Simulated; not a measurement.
# F6KAgCs2, a composed functional: a self-consistent calculation at fixed positions

Program: an electronic-structure code (development build), plane waves with its own PAW datasets. The cell is a known structure type with other elements put in, then strained and with its atoms displaced. It was generated, and needn't be a real material.

## Input

Lengths are in Å, energies in eV and positions fractional. Keys for the starting density, mixing and convergence are left out.

```yaml
crystal:
  lattice:
    - [-0.000345, 4.579807, 4.580937]
    - [4.581799, -0.000231, 4.580824]
    - [4.5815, 4.579395, 6.8e-05]
  atoms:
    - { symbol: F, position: [0.796982, 0.227342, 0.204737] }
    - { symbol: F, position: [0.200727, 0.780698, 0.207597] }
    - { symbol: F, position: [0.211174, 0.758621, 0.793404] }
    - { symbol: F, position: [0.766305, 0.206135, 0.790481] }
    - { symbol: F, position: [0.262468, 0.234363, 0.73856] }
    - { symbol: F, position: [0.779081, 0.752791, 0.230484] }
    - { symbol: K, position: [0.483032, 0.540194, 0.489984] }
    - { symbol: Ag, position: [0.999496, 0.030292, 0.970476] }
    - { symbol: Cs, position: [0.222846, 0.255224, 0.249788] }
    - { symbol: Cs, position: [0.788661, 0.724917, 0.711725] }
kpoints:
  mp_grid: { grid: [4, 4, 4], shift: [0.0, 0.0, 0.0] }
magnetization:
  spin_polarized: false
scf:
  occupations: { method: fermi_dirac, width: 0.0226 }
  lower_state_search: "off"
hamiltonian:
  pseudopotentials: { kind: paw }
  xc: { exchange: r2scan, correlation: pbesol }
basis:
  ecutwfc: 500
```

## Result

- Free energy: -25423.2417 eV per cell, -2542.3242 eV per atom (its zero depends on the PAW datasets)
- Energy extrapolated to zero smearing: -25423.2330 eV per cell
- Valence electrons: 88
- k-points at the start of the run: 36
- Spin: not polarised

Electrons near each atom are the smooth valence density's integral over a sphere (radii in Å: F 0.96, K 1.40, Ag 1.40, Cs 1.40). The spheres may overlap, only waves up to 11 Å⁻¹ are summed, and the values aren't ionic charges.

| Atom | Electrons |
|---|---|
| F 1 | 6.71 |
| F 2 | 6.70 |
| F 3 | 6.71 |
| F 4 | 6.73 |
| F 5 | 6.73 |
| F 6 | 6.73 |
| K 7 | 7.94 |
| Ag 8 | 18.33 |
| Cs 9 | 6.69 |
| Cs 10 | 6.69 |

Long-wave Fourier components of the smooth valence density, as the integral over the cell of the density times exp(-iG·r), in electrons:

| h k l | d, Å | Re | Im |
|---|---|---|---|
| 1 0 0 | 5.290 | 18.4 | -0.71 |
| 0 1 0 | 5.290 | 12.9 | -1.06 |
| 1 1 1 | 5.289 | 14.6 | 1.09 |
| 0 0 1 | 5.289 | 14.6 | 2.39 |
| 0 1 1 | 4.582 | 25.4 | -1.46 |
| 1 1 0 | 4.581 | 23.4 | -0.86 |
| 1 0 1 | 4.580 | 25.6 | 1.18 |
| 1 0 -1 | 3.240 | 15.0 | 0.90 |
| 1 2 1 | 3.240 | 13.1 | -1.98 |
| 1 -1 0 | 3.239 | 14.9 | 1.90 |
| 1 1 2 | 3.239 | 15.8 | 3.40 |
| 2 1 1 | 3.239 | 15.1 | -0.30 |
| 0 1 -1 | 3.239 | 13.8 | -6.12 |
| 1 -1 -1 | 2.763 | 0.98 | -0.28 |

This state isn't known to be the ground state.
